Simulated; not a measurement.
# Te4K4Na4, PBE: a self-consistent calculation at fixed positions

Program: an electronic-structure code (development build), plane waves with its own PAW datasets. The cell matches entry 7222984 of the Crystallography Open Database, at 1.030 times its volume per atom.

## Input

Lengths are in Å, energies in eV and positions fractional. Keys for the starting density, mixing and convergence are left out.

```yaml
crystal:
  lattice:
    - [8.604843, 0.0, 0.0]
    - [0.0, 5.184517, 0.0]
    - [0.0, 0.0, 9.356164]
  atoms:
    - { symbol: Te, position: [0.2886, 0.25, 0.8934] }
    - { symbol: Te, position: [0.2114, 0.75, 0.3934] }
    - { symbol: Te, position: [0.7886, 0.25, 0.6066] }
    - { symbol: Te, position: [0.7114, 0.75, 0.1066] }
    - { symbol: K, position: [0.0133, 0.25, 0.1847] }
    - { symbol: K, position: [0.4867, 0.75, 0.6847] }
    - { symbol: K, position: [0.5133, 0.25, 0.3153] }
    - { symbol: K, position: [0.9867, 0.75, 0.8153] }
    - { symbol: Na, position: [0.147, 0.25, 0.5751] }
    - { symbol: Na, position: [0.353, 0.75, 0.0751] }
    - { symbol: Na, position: [0.647, 0.25, 0.9249] }
    - { symbol: Na, position: [0.853, 0.75, 0.4249] }
kpoints:
  mp_grid: { grid: [2, 4, 2], shift: [0.5, 0.5, 0.0] }
magnetization:
  spin_polarized: false
scf:
  occupations: { method: fermi_dirac }
  lower_state_search: "off"
hamiltonian:
  pseudopotentials: { kind: paw }
  xc: pbe
basis:
  ecutwfc: 420
```

## Result

- Free energy: -40028.7561 eV per cell, -3335.7297 eV per atom (its zero depends on the PAW datasets)
- Energy extrapolated to zero smearing: -40028.7561 eV per cell
- Valence electrons: 136
- k-points at the start of the run: 4
- Spin: not polarised

Electrons near each atom are the smooth valence density's integral over a sphere (radii in Å: Te 1.40, K 1.40, Na 1.40). The spheres may overlap, only waves up to 11 Å⁻¹ are summed, and the values aren't ionic charges.

| Atom | Electrons |
|---|---|
| Te 1 | 14.16 |
| Te 2 | 14.16 |
| Te 3 | 14.16 |
| Te 4 | 14.16 |
| K 5 | 7.82 |
| K 6 | 7.82 |
| K 7 | 7.82 |
| K 8 | 7.82 |
| Na 9 | 8.26 |
| Na 10 | 8.26 |
| Na 11 | 8.26 |
| Na 12 | 8.26 |

Long-wave Fourier components of the smooth valence density, as its integral over the cell times exp(-iG·r), in electrons:

| h k l | d, Å | Re | Im |
|---|---|---|---|
| 1 0 1 | 6.333 | -16.2 | 0.00 |
| 1 0 -1 | 6.333 | -16.2 | 0.00 |
| 0 0 2 | 4.678 | 11.2 | 0.00 |
| 0 1 1 | 4.535 | 20.7 | 0.00 |
| 0 1 -1 | 4.535 | -20.7 | 0.00 |
| 2 0 0 | 4.302 | -25.9 | 0.00 |
| 1 0 2 | 4.110 | 24.5 | 0.00 |
| 1 0 -2 | 4.110 | -24.5 | 0.00 |
| 1 1 1 | 4.012 | -15.7 | 0.00 |
| 1 1 -1 | 4.012 | -15.7 | 0.00 |
| 1 -1 1 | 4.012 | 15.7 | 0.00 |
| 1 -1 -1 | 4.012 | 15.7 | 0.00 |
| 2 0 1 | 3.909 | -4.39 | 0.00 |
| 2 0 -1 | 3.909 | 4.39 | 0.00 |

This state isn't known to be the ground state.
